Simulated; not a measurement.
# CdC6O6, r2SCAN: a self-consistent calculation at fixed positions

Program: an electronic-structure code (development build), plane waves with its own PAW datasets. The system is an isolated atom, molecule or cluster in a periodic box.

## Input

Lengths are in Å, energies in eV and positions fractional. Keys for the starting density, mixing and convergence are left out.

```yaml
crystal:
  lattice:
    - [15.954855, 0.0, 0.0]
    - [0.0, 15.103359, 0.0]
    - [0.0, 0.0, 15.341371]
  atoms:
    - { symbol: Cd, position: [0.500538218, 0.500972289, 0.500347152] }
    - { symbol: C, position: [0.370876039, 0.535392173, 0.516803285] }
    - { symbol: O, position: [0.300672277, 0.553856965, 0.526831691] }
    - { symbol: C, position: [0.460425843, 0.379449322, 0.426705106] }
    - { symbol: O, position: [0.439793914, 0.317623542, 0.391883795] }
    - { symbol: C, position: [0.632373074, 0.462342415, 0.480374997] }
    - { symbol: O, position: [0.699327723, 0.444182192, 0.465464375] }
    - { symbol: C, position: [0.541534279, 0.620318104, 0.565818273] }
    - { symbol: O, position: [0.561982056, 0.682376458, 0.603082523] }
    - { symbol: C, position: [0.499392742, 0.42797097, 0.622406886] }
    - { symbol: O, position: [0.497945222, 0.388512869, 0.687304189] }
    - { symbol: C, position: [0.502166724, 0.57181739, 0.374425794] }
    - { symbol: O, position: [0.503589483, 0.608688412, 0.312695811] }
kpoints:
  mp_grid: { grid: [1, 1, 1], shift: [0.0, 0.0, 0.0] }
magnetization:
  spin_polarized: false
scf:
  occupations: { method: fermi_dirac }
  lower_state_search: "off"
hamiltonian:
  pseudopotentials: { kind: paw }
  xc: r2scan
basis:
  ecutwfc: 500
```

## Result

- Free energy: -13173.7727 eV per cell, -1013.3671 eV per atom (its zero depends on the PAW datasets)
- Energy extrapolated to zero smearing: -13173.5743 eV per cell
- Valence electrons: 80
- k-points at the start of the run: 1
- Spin: not polarised

Electrons near each atom are the smooth valence density's integral over a sphere (radii in Å: Cd 1.40, C 1.06, O 0.95). The spheres may overlap, only waves up to 11 Å⁻¹ are summed, and the values aren't ionic charges.

| Atom | Electrons |
|---|---|
| Cd 1 | 19.22 |
| C 2 | 4.71 |
| O 3 | 5.95 |
| C 4 | 4.89 |
| O 5 | 6.03 |
| C 6 | 4.89 |
| O 7 | 6.03 |
| C 8 | 4.80 |
| O 9 | 5.99 |
| C 10 | 4.72 |
| O 11 | 5.96 |
| C 12 | 5.05 |
| O 13 | 6.08 |

Long-wave Fourier components of the smooth valence density, as its integral over the cell times exp(-iG·r), in electrons:

| h k l | d, Å | Re | Im |
|---|---|---|---|
| 1 0 0 | 15.955 | -66.8 | 0.29 |
| 0 0 1 | 15.341 | -65.4 | -0.60 |
| 0 1 0 | 15.103 | -64.9 | -0.10 |
| 1 0 1 | 11.059 | 52.6 | 0.15 |
| 1 0 -1 | 11.059 | 53.6 | -0.61 |
| 1 1 0 | 10.968 | 52.9 | -0.13 |
| 1 -1 0 | 10.968 | 53.8 | -0.25 |
| 0 1 1 | 10.763 | 53.9 | 0.39 |
| 0 1 -1 | 10.763 | 55.0 | -0.64 |
| 1 1 1 | 8.922 | -45.7 | -0.10 |
| 1 1 -1 | 8.922 | -42.2 | 0.62 |
| 1 -1 1 | 8.922 | -43.4 | -0.29 |
| 1 -1 -1 | 8.922 | -42.4 | 0.24 |
| 2 0 0 | 7.977 | 42.2 | -0.46 |

This state isn't known to be the ground state.
